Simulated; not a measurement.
# In3Rh3Sm3, a composed functional: a self-consistent calculation at fixed positions

Program: an electronic-structure code (development build), plane waves with its own PAW datasets. The cell is a slab in vacuum. It was generated, and needn't be a real material.

## Input

Lengths are in Å, energies in eV and positions fractional. Keys for the starting density, mixing and convergence are left out.

```yaml
crystal:
  lattice:
    - [3.975031, 0.0, 0.0]
    - [-0.485086, -12.452855, 0.0]
    - [0.0, 0.0, 19.9395049]
  atoms:
    - { symbol: In, position: [0.947581, 0.436337, 0.47885889] }
    - { symbol: In, position: [0.938525, 0.07684, 0.42628942] }
    - { symbol: In, position: [0.963045, 0.816077, 0.4297847] }
    - { symbol: Rh, position: [0.436094, 0.434011, 0.57302767] }
    - { symbol: Rh, position: [0.984269, 0.758377, 0.56885653] }
    - { symbol: Rh, position: [0.972825, 0.103624, 0.57371058] }
    - { symbol: Sm, position: [0.477152, 0.953832, 0.53484996] }
    - { symbol: Sm, position: [0.516956, 0.25682, 0.49158116] }
    - { symbol: Sm, position: [0.508679, 0.655316, 0.49349985] }
kpoints:
  mp_grid: { grid: [5, 2, 1], shift: [0.5, 0.5, 0.0] }
magnetization:
  spin_polarized: false
scf:
  occupations: { method: gaussian, width: 0.1842 }
  lower_state_search: "off"
hamiltonian:
  pseudopotentials: { kind: paw }
  xc:
    exchange: { pbe: { weight: 1.0, kappa: 1.256, mu: 0.1962 } }
    correlation: pbe
efield:
  axis: 3
  dipole_correction: true
  amplitude: 0.026
basis:
  ecutwfc: 420
```

## Result

- Free energy: -60576.6940 eV per cell, -6730.7438 eV per atom (its zero depends on the PAW datasets)
- Energy extrapolated to zero smearing: -60575.8530 eV per cell
- Valence electrons: 138
- k-points at the start of the run: 5
- Spin: not polarised

Electrons near each atom are the smooth valence density's integral over a sphere (radii in Å: In 1.40, Rh 1.40, Sm 1.40). The spheres may overlap, only waves up to 11 Å⁻¹ are summed, and the values aren't ionic charges.

| Atom | Electrons |
|---|---|
| In 1 | 11.57 |
| In 2 | 11.40 |
| In 3 | 11.45 |
| Rh 4 | 16.03 |
| Rh 5 | 16.09 |
| Rh 6 | 16.06 |
| Sm 7 | 13.72 |
| Sm 8 | 13.76 |
| Sm 9 | 13.77 |

Long-wave Fourier components of the smooth valence density, as its integral over the cell times exp(-iG·r), in electrons:

| h k l | d, Å | Re | Im |
|---|---|---|---|
| 0 0 1 | 19.939 | -128 | 11.0 |
| 0 1 0 | 12.453 | 8.90 | 2.34 |
| 0 1 1 | 10.562 | -6.08 | -4.48 |
| 0 1 -1 | 10.562 | -7.92 | 0.47 |
| 0 0 2 | 9.970 | 100 | -19.3 |
| 0 1 2 | 7.783 | 0.75 | 4.57 |
| 0 1 -2 | 7.783 | 3.16 | -2.46 |
| 0 0 3 | 6.646 | -63.6 | 22.9 |
| 0 2 0 | 6.226 | -1.35 | 1.33 |
| 0 2 1 | 5.943 | 1.06 | 1.15 |
| 0 2 -1 | 5.943 | 2.25 | -4.14 |
| 0 1 3 | 5.864 | 5.11 | -1.96 |
| 0 1 -3 | 5.864 | 4.13 | 2.63 |
| 0 2 2 | 5.281 | -1.37 | -2.93 |

This state isn't known to be the ground state.
